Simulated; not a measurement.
# Nd2Fe2Si4, PBE: a self-consistent calculation at fixed positions

Program: an electronic-structure code (development build), plane waves with its own PAW datasets. The cell is strained, with displaced atoms. It was generated, and needn't be a real material.

## Input

Lengths are in Å, energies in eV and positions fractional. Keys for the starting density, mixing and convergence are left out.

```yaml
crystal:
  lattice:
    - [4.0296, 0.064977, -0.023352]
    - [1.879657, -8.579429, -0.060163]
    - [0.022906, -0.022867, -3.975464]
  atoms:
    - { symbol: Nd, position: [0.107513, 0.793511, 0.748338] }
    - { symbol: Nd, position: [0.885664, 0.212783, 0.248592] }
    - { symbol: Fe, position: [0.75509, 0.49149, 0.748595] }
    - { symbol: Fe, position: [0.250661, 0.500944, 0.248275] }
    - { symbol: Si, position: [0.454849, 0.080597, 0.751829] }
    - { symbol: Si, position: [0.548022, 0.923404, 0.247578] }
    - { symbol: Si, position: [0.324609, 0.352482, 0.745882] }
    - { symbol: Si, position: [0.660695, 0.640849, 0.256821] }
kpoints:
  mp_grid: { grid: [5, 2, 5], shift: [0.5, 0.0, 0.5] }
magnetization:
  spin_polarized: false
scf:
  occupations: { method: fermi_dirac }
  lower_state_search: "off"
hamiltonian:
  pseudopotentials: { kind: paw }
  xc: pbe
basis:
  ecutwfc: 420
```

## Result

- Free energy: -26168.2550 eV per cell, -3271.0319 eV per atom (its zero depends on the PAW datasets)
- Energy extrapolated to zero smearing: -26167.6827 eV per cell
- Valence electrons: 76
- k-points at the start of the run: 26
- Spin: not polarised

Electrons near each atom are the smooth valence density's integral over a sphere (radii in Å: Nd 1.40, Fe 1.40, Si 1.40). The spheres may overlap, only waves up to 11 Å⁻¹ are summed, and the values aren't ionic charges.

| Atom | Electrons |
|---|---|
| Nd 1 | 11.58 |
| Nd 2 | 11.60 |
| Fe 3 | 15.95 |
| Fe 4 | 15.96 |
| Si 5 | 3.58 |
| Si 6 | 3.54 |
| Si 7 | 3.82 |
| Si 8 | 3.75 |

Long-wave Fourier components of the smooth valence density, as the integral over the cell of the density times exp(-iG·r), in electrons:

| h k l | d, Å | Re | Im |
|---|---|---|---|
| 0 1 0 | 8.608 | -22.5 | -1.02 |
| 0 2 0 | 4.304 | 11.9 | 1.83 |
| 0 0 1 | 3.975 | -0.08 | 0.00 |
| 1 0 0 | 3.950 | 8.16 | 0.22 |
| 1 1 0 | 3.894 | 9.37 | 0.01 |
| 0 1 1 | 3.625 | -10.5 | 0.20 |
| 0 1 -1 | 3.593 | 10.6 | -0.52 |
| 1 -1 0 | 3.348 | -6.58 | -0.15 |
| 1 2 0 | 3.248 | -5.67 | 0.37 |
| 0 2 1 | 2.937 | -7.68 | -0.01 |
| 0 2 -1 | 2.903 | 7.68 | -0.09 |
| 0 3 0 | 2.869 | -28.6 | -0.96 |
| 1 0 1 | 2.814 | -12.4 | 0.47 |
| 1 1 1 | 2.802 | 13.2 | 0.16 |

This state isn't known to be the ground state. Spin polarisation was switched off, and a magnetic state may lie much lower.
